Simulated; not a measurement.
# In8P8Se16, r2SCAN: a self-consistent calculation at fixed positions

Program: an electronic-structure code (development build), plane waves with its own PAW datasets. The cell is disordered. It was generated, and needn't be a real material.

## Input

Lengths are in Å, energies in eV and positions fractional. Keys for the starting density, mixing and convergence are left out.

```yaml
crystal:
  lattice:
    - [10.362347, -0.40735, -0.0861]
    - [1.121437, 10.678215, -0.947849]
    - [0.744467, -1.103476, 7.821932]
  atoms:
    - { symbol: In, position: [0.160021, 0.431629, 0.126464] }
    - { symbol: In, position: [0.083799, 0.088329, 0.889773] }
    - { symbol: In, position: [0.017756, 0.101814, 0.494052] }
    - { symbol: In, position: [0.859693, 0.003095, 0.15314] }
    - { symbol: In, position: [0.7749, 0.373852, 0.77098] }
    - { symbol: In, position: [0.431665, 0.342668, 0.424819] }
    - { symbol: In, position: [0.278775, 0.994745, 0.217905] }
    - { symbol: In, position: [0.171565, 0.835167, 0.570262] }
    - { symbol: P, position: [0.639503, 0.631493, 0.773161] }
    - { symbol: P, position: [0.320565, 0.798551, 0.871644] }
    - { symbol: P, position: [0.704528, 0.174718, 0.472877] }
    - { symbol: P, position: [0.616684, 0.94039, 0.511039] }
    - { symbol: P, position: [0.869986, 0.471854, 0.120702] }
    - { symbol: P, position: [0.690784, 0.458356, 0.457302] }
    - { symbol: P, position: [0.400294, 0.250245, 0.037379] }
    - { symbol: P, position: [0.459566, 0.005676, 0.829102] }
    - { symbol: Se, position: [0.654068, 0.319284, 0.116671] }
    - { symbol: Se, position: [0.439494, 0.640371, 0.545971] }
    - { symbol: Se, position: [0.963034, 0.374303, 0.418659] }
    - { symbol: Se, position: [0.536076, 0.817604, 0.073117] }
    - { symbol: Se, position: [0.098696, 0.65364, 0.893836] }
    - { symbol: Se, position: [0.612097, 0.601019, 0.215834] }
    - { symbol: Se, position: [0.314075, 0.195526, 0.695256] }
    - { symbol: Se, position: [0.9808, 0.66609, 0.356592] }
    - { symbol: Se, position: [0.181965, 0.535959, 0.520942] }
    - { symbol: Se, position: [0.270592, 0.699217, 0.182625] }
    - { symbol: Se, position: [0.55987, 0.085355, 0.188623] }
    - { symbol: Se, position: [0.818632, 0.71379, 0.025878] }
    - { symbol: Se, position: [0.459661, 0.454851, 0.864707] }
    - { symbol: Se, position: [0.82964, 0.799291, 0.690816] }
    - { symbol: Se, position: [0.075585, 0.375573, 0.752216] }
    - { symbol: Se, position: [0.783887, 0.081928, 0.767887] }
kpoints:
  mp_grid: { grid: [2, 2, 3], shift: [0.5, 0.0, 0.0] }
magnetization:
  spin_polarized: false
scf:
  occupations: { method: fermi_dirac, width: 0.1021 }
  lower_state_search: "off"
hamiltonian:
  pseudopotentials: { kind: paw }
  xc: r2scan
basis:
  ecutwfc: 500
```

## Result

- Free energy: -138600.9099 eV per cell, -4331.2784 eV per atom (its zero depends on the PAW datasets)
- Energy extrapolated to zero smearing: -138600.5236 eV per cell
- Valence electrons: 400
- k-points at the start of the run: 6
- Spin: not polarised

Electrons near each atom are the smooth valence density's integral over a sphere (radii in Å: In 1.40, P 1.39, Se 1.40). The spheres may overlap, only waves up to 11 Å⁻¹ are summed, and the values aren't ionic charges.

| Atom | Electrons |
|---|---|
| In 1 | 11.25 |
| In 2 | 11.24 |
| In 3 | 11.27 |
| In 4 | 11.23 |
| In 5 | 11.24 |
| In 6 | 11.24 |
| In 7 | 11.26 |
| In 8 | 11.24 |
| P 9 | 3.92 |
| P 10 | 3.95 |
| P 11 | 3.99 |
| P 12 | 3.79 |
| P 13 | 3.93 |
| P 14 | 3.97 |
| P 15 | 3.95 |
| P 16 | 3.91 |
| Se 17 | 14.75 |
| Se 18 | 14.68 |
| Se 19 | 14.76 |
| Se 20 | 14.72 |
| Se 21 | 14.67 |
| Se 22 | 14.67 |
| Se 23 | 14.73 |
| Se 24 | 14.70 |
| Se 25 | 14.72 |
| Se 26 | 14.73 |
| Se 27 | 14.80 |
| Se 28 | 14.67 |
| Se 29 | 14.71 |
| Se 30 | 14.63 |
| Se 31 | 14.74 |
| Se 32 | 14.74 |

Long-wave Fourier components of the smooth valence density, as its integral over the cell times exp(-iG·r), in electrons:

| h k l | d, Å | Re | Im |
|---|---|---|---|
| 0 1 0 | 10.487 | -37.5 | 10.2 |
| 1 0 0 | 10.288 | 8.16 | -2.96 |
| 0 0 1 | 7.704 | 11.1 | -1.11 |
| 1 1 0 | 7.689 | 2.68 | 21.3 |
| 1 -1 0 | 7.042 | -8.64 | 12.1 |
| 0 1 -1 | 6.994 | -6.41 | 9.23 |
| 1 0 1 | 6.513 | -18.3 | 51.1 |
| 1 -1 1 | 5.893 | -13.5 | 19.2 |
| 1 0 -1 | 5.870 | -32.9 | -2.17 |
| 1 1 -1 | 5.681 | -2.29 | 0.37 |
| 0 1 1 | 5.640 | 32.7 | 14.9 |
| 0 2 0 | 5.243 | -6.23 | -22.0 |
| 1 1 1 | 5.231 | -16.2 | -0.72 |
| 2 0 0 | 5.144 | 5.46 | -14.0 |

This state isn't known to be the ground state.
